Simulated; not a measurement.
# Tl4Fe2O7, r2SCAN: a self-consistent calculation at fixed positions

Program: an electronic-structure code (development build), plane waves with its own PAW datasets. The cell is a known structure type with other elements put in, then strained and with its atoms displaced. It was generated, and needn't be a real material.

## Input

Lengths are in Å, energies in eV and positions fractional. Keys for the starting density, mixing and convergence are left out.

```yaml
crystal:
  lattice:
    - [2.93525, 5.102736, 0.035987]
    - [-2.961664, 5.117986, -0.010726]
    - [0.060819, 0.018989, 7.742512]
  atoms:
    - { symbol: Tl, position: [0.300069, 0.375537, 0.593009] }
    - { symbol: Tl, position: [0.668966, 0.696298, 0.413666] }
    - { symbol: Tl, position: [0.33493, 0.372935, 0.106873] }
    - { symbol: Tl, position: [0.691568, 0.639128, 0.910354] }
    - { symbol: Fe, position: [0.002755, 0.979606, 0.242899] }
    - { symbol: Fe, position: [0.012168, 0.995867, 0.729423] }
    - { symbol: O, position: [0.035051, 0.008094, 0.469798] }
    - { symbol: O, position: [0.175521, 0.669436, 0.779358] }
    - { symbol: O, position: [0.155808, 0.151174, 0.782246] }
    - { symbol: O, position: [0.691807, 0.172284, 0.818644] }
    - { symbol: O, position: [0.863157, 0.302274, 0.19148] }
    - { symbol: O, position: [0.340224, 0.842594, 0.195059] }
    - { symbol: O, position: [0.85805, 0.8139, 0.208064] }
kpoints:
  mp_grid: { grid: [4, 4, 3], shift: [0.0, 0.5, 0.5] }
magnetization:
  spin_polarized: false
scf:
  occupations: { method: fermi_dirac, width: 0.0348 }
  lower_state_search: "off"
hamiltonian:
  pseudopotentials: { kind: paw }
  xc: r2scan
basis:
  ecutwfc: 500
```

## Result

- Free energy: -58777.6714 eV per cell, -4521.3593 eV per atom (its zero depends on the PAW datasets)
- Energy extrapolated to zero smearing: -58777.6498 eV per cell
- Valence electrons: 126
- k-points at the start of the run: 24
- Spin: not polarised

Electrons near each atom are the smooth valence density's integral over a sphere (radii in Å: Tl 1.40, Fe 1.40, O 0.95). The spheres may overlap, only waves up to 11 Å⁻¹ are summed, and the values aren't ionic charges.

| Atom | Electrons |
|---|---|
| Tl 1 | 11.29 |
| Tl 2 | 11.20 |
| Tl 3 | 11.11 |
| Tl 4 | 11.10 |
| Fe 5 | 18.03 |
| Fe 6 | 17.70 |
| O 7 | 5.58 |
| O 8 | 5.70 |
| O 9 | 5.73 |
| O 10 | 5.56 |
| O 11 | 5.60 |
| O 12 | 5.59 |
| O 13 | 5.75 |

Long-wave Fourier components of the smooth valence density, as its integral over the cell times exp(-iG·r), in electrons:

| h k l | d, Å | Re | Im |
|---|---|---|---|
| 0 0 1 | 7.742 | 2.50 | -1.62 |
| 0 1 0 | 5.119 | 15.5 | 4.64 |
| 1 1 0 | 5.110 | 21.3 | 0.29 |
| 1 0 0 | 5.096 | 23.7 | -3.06 |
| 0 1 -1 | 4.292 | -15.5 | 0.62 |
| 1 0 1 | 4.288 | 2.79 | 4.58 |
| 1 1 1 | 4.275 | -4.12 | 1.27 |
| 1 1 -1 | 4.255 | 3.40 | -0.93 |
| 0 1 1 | 4.248 | 3.30 | -4.42 |
| 1 0 -1 | 4.225 | -12.7 | 3.52 |
| 0 0 2 | 3.871 | -31.5 | -4.82 |
| 1 0 2 | 3.107 | -51.0 | 0.29 |
| 0 1 -2 | 3.104 | -12.8 | -2.09 |
| 1 1 2 | 3.093 | -10.1 | -6.05 |

This state isn't known to be the ground state.
